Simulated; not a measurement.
# Tl2F2Hf2, r2SCAN: a self-consistent calculation at fixed positions

Program: an electronic-structure code (development build), plane waves with its own PAW datasets. The cell is a known structure type with other elements put in, at an estimated volume. It was generated, and needn't be a real material.

## Input

Lengths are in Å, energies in eV and positions fractional. Keys for the starting density, mixing and convergence are left out.

```yaml
crystal:
  lattice:
    - [3.973215, 0.0, 0.0]
    - [0.0, 3.973215, 0.0]
    - [0.0, 0.0, 6.594521]
  atoms:
    - { symbol: Tl, position: [0.0, 0.5, 0.2077] }
    - { symbol: Tl, position: [0.5, 0.0, 0.7923] }
    - { symbol: F, position: [0.0, 0.5, 0.6524] }
    - { symbol: F, position: [0.5, 0.0, 0.3476] }
    - { symbol: Hf, position: [0.0, 0.0, 0.0] }
    - { symbol: Hf, position: [0.5, 0.5, 0.0] }
kpoints:
  mp_grid: { grid: [5, 5, 3], shift: [0.0, 0.0, 0.5] }
magnetization:
  spin_polarized: false
scf:
  occupations: { method: cold, width: 0.0202 }
  lower_state_search: "off"
hamiltonian:
  pseudopotentials: { kind: paw }
  xc: r2scan
basis:
  ecutwfc: 500
```

## Result

- Free energy: -55987.7585 eV per cell, -9331.2931 eV per atom (its zero depends on the PAW datasets)
- Energy extrapolated to zero smearing: -55987.7585 eV per cell
- Valence electrons: 92
- k-points at the start of the run: 12
- Spin: not polarised

Electrons near each atom are the smooth valence density's integral over a sphere (radii in Å: Tl 1.40, F 0.96, Hf 1.40). The spheres may overlap, only waves up to 11 Å⁻¹ are summed, and the values aren't ionic charges.

| Atom | Electrons |
|---|---|
| Tl 1 | 12.03 |
| Tl 2 | 12.03 |
| F 3 | 6.62 |
| F 4 | 6.62 |
| Hf 5 | 25.10 |
| Hf 6 | 25.10 |

Long-wave Fourier components of the smooth valence density, as its integral over the cell times exp(-iG·r), in electrons:

| h k l | d, Å | Re | Im |
|---|---|---|---|
| 0 0 1 | 6.595 | 45.3 | 0.00 |
| 0 1 1 | 3.403 | 0.00 | 5.40 |
| 0 1 -1 | 3.403 | 0.00 | -5.40 |
| 1 0 1 | 3.403 | 0.00 | -5.40 |
| 1 0 -1 | 3.403 | 0.00 | 5.40 |
| 0 0 2 | 3.297 | 20.7 | 0.00 |
| 1 1 0 | 2.809 | 10.0 | 0.00 |
| 1 -1 0 | 2.809 | 10.0 | 0.00 |
| 1 1 1 | 2.585 | 34.0 | 0.00 |
| 1 1 -1 | 2.585 | 34.0 | 0.00 |
| 1 -1 1 | 2.585 | 34.0 | 0.00 |
| 1 -1 -1 | 2.585 | 34.0 | 0.00 |
| 0 1 2 | 2.537 | 0.00 | 15.3 |
| 0 1 -2 | 2.537 | 0.00 | -15.3 |

This state isn't known to be the ground state.
